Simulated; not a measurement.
# Tl4S8In4N2CaC, r2SCAN: a self-consistent calculation at fixed positions

Program: an electronic-structure code (development build), plane waves with its own PAW datasets. The cell is a stack of two films. It was generated, and needn't be a real material.

## Input

Lengths are in Å, energies in eV and positions fractional. Keys for the starting density, mixing and convergence are left out.

```yaml
crystal:
  lattice:
    - [3.826934, 0.067308, 0.047709]
    - [-1.971753, -3.319186, 0.0068]
    - [0.460848, -0.341922, 37.267761]
  atoms:
    - { symbol: Tl, position: [0.329692, 0.149572, 0.037102] }
    - { symbol: Tl, position: [0.35101, 0.136898, 0.463266] }
    - { symbol: S, position: [0.632634, 0.752771, 0.391732] }
    - { symbol: S, position: [0.66578, 0.813674, 0.813357] }
    - { symbol: S, position: [0.657111, 0.823972, 0.105514] }
    - { symbol: S, position: [0.690222, 0.79529, 0.532783] }
    - { symbol: S, position: [0.343414, 0.148725, 0.319747] }
    - { symbol: S, position: [0.313314, 0.100124, 0.745456] }
    - { symbol: S, position: [0.284412, 0.121175, 0.177963] }
    - { symbol: S, position: [0.316427, 0.114496, 0.604325] }
    - { symbol: Tl, position: [0.636904, 0.768469, 0.249719] }
    - { symbol: Tl, position: [0.663488, 0.803197, 0.674023] }
    - { symbol: In, position: [0.986858, 0.461939, 0.355742] }
    - { symbol: In, position: [0.971652, 0.474907, 0.780379] }
    - { symbol: In, position: [0.975904, 0.456894, 0.141227] }
    - { symbol: In, position: [0.959709, 0.434811, 0.567868] }
    - { symbol: "N", position: [0.217672, 0.685398, 0.938574] }
    - { symbol: "N", position: [0.869804, 0.000152, 0.866728] }
    - { symbol: Ca, position: [0.533232, 0.370392, 0.902518] }
    - { symbol: C, position: [0.214219, 0.710327, 0.969915] }
kpoints:
  mp_grid: { grid: [6, 6, 1], shift: [0.0, 0.5, 0.5] }
magnetization:
  spin_polarized: false
scf:
  occupations: { method: gaussian, width: 0.0582 }
  lower_state_search: "off"
hamiltonian:
  pseudopotentials: { kind: paw }
  xc: r2scan
basis:
  ecutwfc: 500
```

## Result

- Free energy: -78379.1359 eV per cell, -3918.9568 eV per atom (its zero depends on the PAW datasets)
- Energy extrapolated to zero smearing: -78379.1319 eV per cell
- Valence electrons: 176
- k-points at the start of the run: 18
- Spin: not polarised

Electrons near each atom are the smooth valence density's integral over a sphere (radii in Å: Tl 1.40, S 1.32, In 1.40, N 1.02, Ca 1.40, C 1.06). The spheres may overlap, only waves up to 11 Å⁻¹ are summed, and the values aren't ionic charges.

| Atom | Electrons |
|---|---|
| Tl 1 | 11.13 |
| Tl 2 | 11.12 |
| S 3 | 5.37 |
| S 4 | 5.35 |
| S 5 | 5.39 |
| S 6 | 5.40 |
| S 7 | 5.38 |
| S 8 | 5.41 |
| S 9 | 5.36 |
| S 10 | 5.38 |
| Tl 11 | 11.12 |
| Tl 12 | 11.12 |
| In 13 | 11.48 |
| In 14 | 11.60 |
| In 15 | 11.47 |
| In 16 | 11.50 |
| N 17 | 5.38 |
| N 18 | 4.50 |
| Ca 19 | 8.41 |
| C 20 | 4.45 |

Long-wave Fourier components of the smooth valence density, as its integral over the cell times exp(-iG·r), in electrons:

| h k l | d, Å | Re | Im |
|---|---|---|---|
| 0 0 1 | 37.254 | -3.34 | 0.62 |
| 0 0 2 | 18.627 | -4.25 | -0.63 |
| 0 0 3 | 12.418 | -6.28 | -2.87 |
| 0 0 4 | 9.313 | -9.38 | -9.82 |
| 0 0 5 | 7.451 | 2.31 | 17.9 |
| 0 0 6 | 6.209 | -4.52 | 0.72 |
| 0 0 7 | 5.322 | -5.06 | -5.24 |
| 0 0 8 | 4.657 | 0.81 | -13.8 |
| 0 0 9 | 4.139 | 22.7 | -43.2 |
| 0 0 10 | 3.725 | -26.9 | 18.6 |
| 0 0 11 | 3.387 | -11.1 | -0.79 |
| 1 -1 0 | 3.357 | -5.29 | -3.75 |
| 1 -1 1 | 3.347 | -0.12 | -3.46 |
| 1 -1 -1 | 3.340 | 1.08 | -2.88 |

This state isn't known to be the ground state.
